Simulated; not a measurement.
# Ba2Br2O2, r2SCAN: a self-consistent calculation at fixed positions

Program: an electronic-structure code (development build), plane waves with its own PAW datasets. The cell is a known structure type with other elements put in, then strained and with its atoms displaced. It was generated, and needn't be a real material.

## Input

Lengths are in Å, energies in eV and positions fractional. Keys for the starting density, mixing and convergence are left out.

```yaml
crystal:
  lattice:
    - [4.31794, 0.014913, 0.030971]
    - [0.014913, 4.21721, -0.01739]
    - [0.059453, -0.033383, 8.181322]
  atoms:
    - { symbol: Ba, position: [0.97667, 0.539895, 0.17598] }
    - { symbol: Ba, position: [0.470552, 0.002812, 0.842538] }
    - { symbol: Br, position: [0.971528, 0.478729, 0.607369] }
    - { symbol: Br, position: [0.547575, 0.009314, 0.392627] }
    - { symbol: O, position: [0.988516, 0.982597, 0.999262] }
    - { symbol: O, position: [0.52271, 0.468429, 0.9828] }
kpoints:
  mp_grid: { grid: [4, 4, 3], shift: [0.5, 0.0, 0.5] }
magnetization:
  spin_polarized: false
scf:
  occupations: { method: gaussian, width: 0.0275 }
  lower_state_search: "off"
hamiltonian:
  pseudopotentials: { kind: paw }
  xc: r2scan
basis:
  ecutwfc: 500
```

## Result

- Free energy: -18657.2121 eV per cell, -3109.5353 eV per atom (its zero depends on the PAW datasets)
- Energy extrapolated to zero smearing: -18657.2094 eV per cell
- Valence electrons: 46
- k-points at the start of the run: 24
- Spin: not polarised

Electrons near each atom are the smooth valence density's integral over a sphere (radii in Å: Ba 1.40, Br 1.40, O 0.95). The spheres may overlap, only waves up to 11 Å⁻¹ are summed, and the values aren't ionic charges.

| Atom | Electrons |
|---|---|
| Ba 1 | 7.42 |
| Ba 2 | 7.49 |
| Br 3 | 5.98 |
| Br 4 | 6.03 |
| O 5 | 5.56 |
| O 6 | 5.55 |

Long-wave Fourier components of the smooth valence density, as its integral over the cell times exp(-iG·r), in electrons:

| h k l | d, Å | Re | Im |
|---|---|---|---|
| 0 0 1 | 8.181 | 10.3 | 0.20 |
| 1 0 0 | 4.317 | 0.20 | 3.12 |
| 0 1 0 | 4.217 | 0.30 | -0.06 |
| 0 0 2 | 4.090 | 6.99 | 1.85 |
| 1 0 1 | 3.841 | 1.17 | -4.64 |
| 1 0 -1 | 3.796 | -2.09 | 3.46 |
| 0 1 -1 | 3.761 | -0.78 | -2.14 |
| 0 1 1 | 3.736 | 2.03 | 3.35 |
| 1 1 0 | 3.027 | -3.46 | 0.98 |
| 1 -1 0 | 3.006 | -3.44 | -3.15 |
| 1 0 2 | 2.991 | -0.01 | -11.0 |
| 0 1 -2 | 2.948 | 0.09 | -11.0 |
| 1 0 -2 | 2.948 | -0.95 | 12.9 |
| 0 1 2 | 2.924 | 1.37 | 9.03 |

This state isn't known to be the ground state.
